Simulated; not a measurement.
# GeF2, PBEsol: a self-consistent calculation at fixed positions

Program: an electronic-structure code (development build), plane waves with its own PAW datasets. The system is an isolated atom, molecule or cluster in a periodic box.

## Input

Lengths are in Å, energies in eV and positions fractional. Keys for the starting density, mixing and convergence are left out.

```yaml
crystal:
  lattice:
    - [9.723446, 0.0, 0.0]
    - [0.0, 8.293886, 0.0]
    - [0.0, 0.0, 9.812827]
  atoms:
    - { symbol: Ge, position: [0.502426253, 0.500292003, 0.500551459] }
    - { symbol: F, position: [0.613163101, 0.453513311, 0.616686641] }
    - { symbol: F, position: [0.386836899, 0.546486689, 0.383313359] }
kpoints:
  mp_grid: { grid: [1, 1, 1], shift: [0.0, 0.0, 0.0] }
magnetization:
  spin_polarized: false
scf:
  occupations: { method: fermi_dirac, width: 0.0103 }
  lower_state_search: "off"
hamiltonian:
  pseudopotentials: { kind: paw }
  xc: pbesol
basis:
  ecutwfc: 420
```

## Result

- Free energy: -5851.3447 eV per cell, -1950.4482 eV per atom (its zero depends on the PAW datasets)
- Energy extrapolated to zero smearing: -5851.3447 eV per cell
- Valence electrons: 28
- k-points at the start of the run: 1
- Spin: not polarised

Electrons near each atom are the smooth valence density's integral over a sphere (radii in Å: Ge 1.40, F 0.96). The spheres may overlap, only waves up to 11 Å⁻¹ are summed, and the values aren't ionic charges.

| Atom | Electrons |
|---|---|
| Ge 1 | 14.63 |
| F 2 | 6.81 |
| F 3 | 6.78 |

Long-wave Fourier components of the smooth valence density, as its integral over the cell times exp(-iG·r), in electrons:

| h k l | d, Å | Re | Im |
|---|---|---|---|
| 0 0 1 | 9.813 | -23.4 | 0.02 |
| 1 0 0 | 9.723 | -23.6 | 0.19 |
| 0 1 0 | 8.294 | -26.1 | 0.03 |
| 1 0 1 | 6.907 | 14.1 | -0.21 |
| 1 0 -1 | 6.907 | 26.1 | -0.15 |
| 0 1 1 | 6.334 | 24.5 | -0.06 |
| 0 1 -1 | 6.334 | 19.2 | 0.00 |
| 1 1 0 | 6.310 | 24.6 | -0.21 |
| 1 -1 0 | 6.310 | 19.5 | -0.15 |
| 1 1 1 | 5.308 | -17.1 | 0.23 |
| 1 1 -1 | 5.308 | -24.4 | 0.17 |
| 1 -1 1 | 5.308 | -9.54 | 0.18 |
| 1 -1 -1 | 5.308 | -24.5 | 0.12 |
| 0 0 2 | 4.906 | 12.9 | -0.06 |

This state isn't known to be the ground state.
